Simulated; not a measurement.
# Fe2Cr4S8, PBE: a self-consistent calculation at fixed positions

Program: an electronic-structure code (development build), plane waves with its own PAW datasets. The cell is strained, with displaced atoms. It was generated, and needn't be a real material.

## Input

Lengths are in Å, energies in eV and positions fractional. Keys for the starting density, mixing and convergence are left out.

```yaml
crystal:
  lattice:
    - [-0.064563, 4.874535, 4.927588]
    - [4.808238, 0.025939, 4.837087]
    - [4.808399, 4.784194, 0.025777]
  atoms:
    - { symbol: Fe, position: [0.140648, 0.129695, 0.087708] }
    - { symbol: Fe, position: [0.876546, 0.875992, 0.888044] }
    - { symbol: Cr, position: [0.508199, 0.498074, 0.49226] }
    - { symbol: Cr, position: [0.984328, 0.494794, 0.496268] }
    - { symbol: Cr, position: [0.493953, 0.500493, 0.018447] }
    - { symbol: Cr, position: [0.508416, 0.984201, 0.489947] }
    - { symbol: S, position: [0.250704, 0.256937, 0.260861] }
    - { symbol: S, position: [0.294709, 0.717774, 0.741523] }
    - { symbol: S, position: [0.26972, 0.259162, 0.701956] }
    - { symbol: S, position: [0.745541, 0.279965, 0.742611] }
    - { symbol: S, position: [0.729838, 0.254628, 0.271241] }
    - { symbol: S, position: [0.739686, 0.744669, 0.730278] }
    - { symbol: S, position: [0.261879, 0.741531, 0.253966] }
    - { symbol: S, position: [0.737032, 0.742728, 0.27855] }
kpoints:
  mp_grid: { grid: [3, 3, 3], shift: [0.0, 0.5, 0.5] }
magnetization:
  spin_polarized: false
scf:
  occupations: { method: fermi_dirac, width: 0.0282 }
  lower_state_search: "off"
hamiltonian:
  pseudopotentials: { kind: paw }
  xc: pbe
basis:
  ecutwfc: 420
```

## Result

- Free energy: -29692.1236 eV per cell, -2120.8660 eV per atom (its zero depends on the PAW datasets)
- Energy extrapolated to zero smearing: -29692.0923 eV per cell
- Valence electrons: 136
- k-points at the start of the run: 14
- Spin: not polarised

Electrons near each atom are the smooth valence density's integral over a sphere (radii in Å: Fe 1.40, Cr 1.40, S 1.32). The spheres may overlap, only waves up to 11 Å⁻¹ are summed, and the values aren't ionic charges.

| Atom | Electrons |
|---|---|
| Fe 1 | 15.95 |
| Fe 2 | 15.76 |
| Cr 3 | 13.89 |
| Cr 4 | 13.80 |
| Cr 5 | 13.67 |
| Cr 6 | 13.85 |
| S 7 | 5.50 |
| S 8 | 5.53 |
| S 9 | 5.59 |
| S 10 | 5.57 |
| S 11 | 5.50 |
| S 12 | 5.48 |
| S 13 | 5.53 |
| S 14 | 5.72 |

Long-wave Fourier components of the smooth valence density, as its integral over the cell times exp(-iG·r), in electrons:

| h k l | d, Å | Re | Im |
|---|---|---|---|
| 1 0 0 | 5.686 | -8.93 | 1.14 |
| 1 1 1 | 5.585 | 8.76 | 2.11 |
| 0 1 0 | 5.546 | -7.51 | 0.32 |
| 0 0 1 | 5.545 | -5.70 | -1.43 |
| 1 1 0 | 4.868 | -1.42 | -2.74 |
| 0 1 1 | 4.840 | 4.31 | 0.48 |
| 1 0 1 | 4.815 | 3.17 | -1.43 |
| 2 1 1 | 3.465 | -25.0 | 3.67 |
| 1 0 -1 | 3.455 | 24.4 | -7.13 |
| 1 -1 0 | 3.436 | 25.0 | 0.61 |
| 1 2 1 | 3.410 | -24.5 | 0.46 |
| 1 1 2 | 3.391 | -23.8 | -4.86 |
| 0 1 -1 | 3.383 | 24.2 | -2.52 |
| 2 1 0 | 2.965 | -35.3 | 0.20 |

This state isn't known to be the ground state.
